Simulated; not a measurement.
# Si2NdNi2, r2SCAN: a self-consistent calculation at fixed positions

Program: an electronic-structure code (development build), plane waves with its own PAW datasets. The cell is a known structure type with other elements put in, then strained and with its atoms displaced. It was generated, and needn't be a real material.

## Input

Lengths are in Å, energies in eV and positions fractional. Keys for the starting density, mixing and convergence are left out.

```yaml
crystal:
  lattice:
    - [0.076759, 3.968704, 0.097386]
    - [4.174018, 0.076759, 0.079266]
    - [2.026205, 1.900875, -4.659382]
  atoms:
    - { symbol: Si, position: [0.384669, 0.361686, 0.254409] }
    - { symbol: Si, position: [0.612433, 0.615585, 0.768649] }
    - { symbol: Nd, position: [0.003847, 0.998428, 0.001819] }
    - { symbol: Ni, position: [0.745973, 0.245217, 0.506051] }
    - { symbol: Ni, position: [0.241558, 0.733436, 0.507894] }
kpoints:
  mp_grid: { grid: [5, 5, 4], shift: [0.5, 0.5, 0.5] }
magnetization:
  spin_polarized: false
scf:
  occupations: { method: cold, width: 0.1177 }
  lower_state_search: standard
hamiltonian:
  pseudopotentials: { kind: paw }
  xc: r2scan
basis:
  ecutwfc: 500
```

## Result

- Free energy: -20314.7945 eV per cell, -4062.9589 eV per atom (its zero depends on the PAW datasets)
- Energy extrapolated to zero smearing: -20314.7896 eV per cell
- Valence electrons: 58
- k-points at the start of the run: 50
- Spin: not polarised

Electrons near each atom are the smooth valence density's integral over a sphere (radii in Å: Si 1.40, Nd 1.40, Ni 1.38). The spheres may overlap, only waves up to 11 Å⁻¹ are summed, and the values aren't ionic charges.

| Atom | Electrons |
|---|---|
| Si 1 | 3.75 |
| Si 2 | 3.71 |
| Nd 3 | 11.57 |
| Ni 4 | 17.90 |
| Ni 5 | 17.88 |

Long-wave Fourier components of the smooth valence density, as its integral over the cell times exp(-iG·r), in electrons:

| h k l | d, Å | Re | Im |
|---|---|---|---|
| 0 0 1 | 4.741 | -21.7 | 1.27 |
| 0 1 0 | 3.872 | 4.77 | -0.19 |
| 0 1 1 | 3.764 | 6.55 | 0.01 |
| 1 0 0 | 3.722 | 5.97 | -0.21 |
| 1 0 1 | 3.594 | 5.45 | -0.14 |
| 1 1 1 | 2.926 | -18.6 | -1.84 |
| 1 -1 0 | 2.822 | -18.8 | 0.42 |
| 0 1 -1 | 2.567 | 7.09 | 0.35 |
| 1 1 0 | 2.563 | 30.1 | 2.60 |
| 1 0 -1 | 2.532 | 5.26 | -0.05 |
| 0 1 2 | 2.473 | 4.85 | -0.10 |
| 1 -1 -1 | 2.434 | 29.1 | 0.29 |
| 1 1 2 | 2.422 | 28.8 | 0.28 |
| 1 -1 1 | 2.415 | 28.7 | -1.93 |

This state isn't known to be the ground state.
